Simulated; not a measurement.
# Gd2, r2SCAN: a self-consistent calculation at fixed positions

Program: an electronic-structure code (development build), plane waves with its own PAW datasets. The cell matches entry 9008499 of the Crystallography Open Database, at 1.041 times its volume per atom.

## Input

Lengths are in Å, energies in eV and positions fractional. Keys for the starting density, mixing and convergence are left out.

```yaml
crystal:
  lattice:
    - [3.68471442, 0.0, 0.0]
    - [-1.84235721, 3.19105795, 0.0]
    - [0.0, 0.0, 5.86007415]
  atoms:
    - { symbol: Gd, position: [0.33333, 0.66667, 0.25], spin: 7.0 }
    - { symbol: Gd, position: [0.66666, 0.33333, 0.75], spin: 7.0 }
kpoints:
  mp_grid: { grid: [6, 6, 3], shift: [0.0, 0.0, 0.0] }
magnetization:
  spin_polarized: true
scf:
  occupations: { method: fermi_dirac }
hamiltonian:
  pseudopotentials: { kind: paw }
  xc: r2scan
basis:
  ecutwfc: 500
```

## Result

- Free energy: -18692.4959 eV per cell, -9346.2480 eV per atom (its zero depends on the PAW datasets)
- Energy extrapolated to zero smearing: -18692.4754 eV per cell
- Valence electrons: 36
- k-points at the start of the run: 14
- Spin: collinear
- Total spin moment of the cell: about 15.8 μB

Electrons near each atom are the smooth valence density's integral over a sphere (radii in Å: Gd 1.40). The spheres may overlap, only waves up to 11 Å⁻¹ are summed, and the values aren't ionic charges. The spin moments are the program's own, from other spheres that don't overlap.

| Atom | Electrons | Spin moment, μB |
|---|---|---|
| Gd 1 | 15.65 | 7.54 |
| Gd 2 | 15.65 | 7.54 |

Long-wave Fourier components of the smooth valence density, as its integral over the cell times exp(-iG·r), in electrons:

| h k l | d, Å | Re | Im |
|---|---|---|---|
| 0 1 0 | 3.191 | -10.8 | 0.00 |
| 1 0 0 | 3.191 | -10.8 | 0.00 |
| 1 -1 0 | 3.191 | -10.8 | 0.00 |
| 0 0 2 | 2.930 | -20.1 | 0.00 |
| 0 1 1 | 2.803 | 16.8 | 0.00 |
| 0 1 -1 | 2.803 | -16.8 | 0.00 |
| 1 0 1 | 2.803 | -16.8 | 0.00 |
| 1 0 -1 | 2.803 | 16.8 | 0.00 |
| 1 -1 1 | 2.803 | 16.8 | 0.00 |
| 1 -1 -1 | 2.803 | -16.8 | 0.00 |
| 0 1 2 | 2.158 | 7.39 | 0.00 |
| 0 1 -2 | 2.158 | 7.39 | 0.00 |
| 1 0 2 | 2.158 | 7.39 | 0.00 |
| 1 0 -2 | 2.158 | 7.39 | 0.00 |

This state isn't known to be the ground state.
